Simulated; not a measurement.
# Gd4, PBE: a self-consistent calculation at fixed positions

Program: an electronic-structure code (development build), plane waves with its own PAW datasets. The cell matches entry 9008498 of the Crystallography Open Database, at 1.017 times its volume per atom.

## Input

Lengths are in Å, energies in eV and positions fractional. Keys for the starting density, mixing and convergence are left out.

```yaml
crystal:
  lattice:
    - [1.82494446, 3.16090035, 0.0]
    - [-1.82494446, 3.16090035, 5.8293624]
    - [3.64988891, 0.0, 5.8293624]
  atoms:
    - { symbol: Gd, position: [0.375, 0.29167, 0.95833], spin: 7.0 }
    - { symbol: Gd, position: [0.875, 0.79167, 0.45833], spin: 7.0 }
    - { symbol: Gd, position: [0.124995, 0.208335, 0.541665], spin: 7.0 }
    - { symbol: Gd, position: [0.624995, 0.708335, 0.041665], spin: 7.0 }
kpoints:
  mp_grid: { grid: [5, 3, 3], shift: [0.0, 0.0, 0.0] }
magnetization:
  spin_polarized: true
scf:
  occupations: { method: tetrahedron }
hamiltonian:
  pseudopotentials: { kind: paw }
  xc: pbe
basis:
  ecutwfc: 420
```

## Result

- Free energy: -37328.8973 eV per cell, -9332.2243 eV per atom (its zero depends on the PAW datasets)
- Valence electrons: 72
- k-points at the start of the run: 16
- Spin: collinear
- Total spin moment of the cell: about 30.7 μB

Electrons near each atom are the smooth valence density's integral over a sphere (radii in Å: Gd 1.40). The spheres may overlap, only waves up to 11 Å⁻¹ are summed, and the values aren't ionic charges. The spin moments are the program's own, from other spheres that don't overlap.

| Atom | Electrons | Spin moment, μB |
|---|---|---|
| Gd 1 | 15.71 | 7.38 |
| Gd 2 | 15.71 | 7.38 |
| Gd 3 | 15.71 | 7.38 |
| Gd 4 | 15.71 | 7.38 |

Long-wave Fourier components of the smooth valence density, as its integral over the cell times exp(-iG·r), in electrons:

| h k l | d, Å | Re | Im |
|---|---|---|---|
| 1 1 0 | 3.161 | -21.5 | 0.00 |
| 1 0 1 | 3.161 | -21.5 | 0.00 |
| 0 1 -1 | 3.161 | -21.5 | 0.00 |
| 0 2 2 | 2.915 | -40.3 | 0.00 |
| 1 0 -1 | 2.779 | -33.5 | 0.00 |
| 1 -1 0 | 2.779 | 33.5 | 0.00 |
| 1 1 2 | 2.779 | -33.5 | 0.00 |
| 1 2 1 | 2.779 | 33.5 | 0.00 |
| 0 0 2 | 2.779 | 33.5 | 0.00 |
| 0 2 0 | 2.779 | -33.5 | 0.00 |
| 1 -1 -2 | 2.143 | 14.6 | 0.00 |
| 1 -2 -1 | 2.143 | 14.6 | 0.00 |
| 1 2 3 | 2.143 | 14.6 | 0.00 |
| 1 3 2 | 2.143 | 14.6 | 0.00 |

This state isn't known to be the ground state.
